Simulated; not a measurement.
# RuLu, RPBE: a self-consistent calculation at fixed positions

Program: an electronic-structure code (development build), plane waves with its own PAW datasets. The cell matches entry 1523886 of the Crystallography Open Database, at 0.981 times its volume per atom.

## Input

Lengths are in Å, energies in eV and positions fractional. Keys for the starting density, mixing and convergence are left out.

```yaml
crystal:
  lattice:
    - [3.307954, 0.0, 0.0]
    - [0.0, 3.307954, 0.0]
    - [0.0, 0.0, 3.307954]
  atoms:
    - { symbol: Ru, position: [0.5, 0.5, 0.5] }
    - { symbol: Lu, position: [0.0, 0.0, 0.0] }
kpoints:
  mp_grid: { grid: [5, 5, 5], shift: [0.0, 0.0, 0.0] }
magnetization:
  spin_polarized: false
scf:
  occupations: { method: fermi_dirac }
  lower_state_search: "off"
hamiltonian:
  pseudopotentials: { kind: paw }
  xc: rpbe
basis:
  ecutwfc: 420
```

## Result

- Free energy: -20631.3137 eV per cell, -10315.6569 eV per atom (its zero depends on the PAW datasets)
- Energy extrapolated to zero smearing: -20631.2733 eV per cell
- Valence electrons: 41
- k-points at the start of the run: 10
- Spin: not polarised

Electrons near each atom are the smooth valence density's integral over a sphere (radii in Å: Ru 1.40, Lu 1.40). The spheres may overlap, only waves up to 11 Å⁻¹ are summed, and the values aren't ionic charges.

| Atom | Electrons |
|---|---|
| Ru 1 | 15.16 |
| Lu 2 | 23.18 |

Long-wave Fourier components of the smooth valence density, as its integral over the cell times exp(-iG·r), in electrons:

| h k l | d, Å | Re | Im |
|---|---|---|---|
| 0 0 1 | 3.308 | 7.64 | 0.00 |
| 0 1 0 | 3.308 | 7.64 | 0.00 |
| 1 0 0 | 3.308 | 7.64 | 0.00 |
| 0 1 1 | 2.339 | 21.8 | 0.00 |
| 0 1 -1 | 2.339 | 21.8 | 0.00 |
| 1 0 1 | 2.339 | 21.8 | 0.00 |
| 1 0 -1 | 2.339 | 21.8 | 0.00 |
| 1 1 0 | 2.339 | 21.8 | 0.00 |
| 1 -1 0 | 2.339 | 21.8 | 0.00 |
| 1 1 1 | 1.910 | 6.65 | 0.00 |
| 1 1 -1 | 1.910 | 6.65 | 0.00 |
| 1 -1 1 | 1.910 | 6.65 | 0.00 |
| 1 -1 -1 | 1.910 | 6.65 | 0.00 |
| 0 0 2 | 1.654 | 13.8 | 0.00 |

This state isn't known to be the ground state.
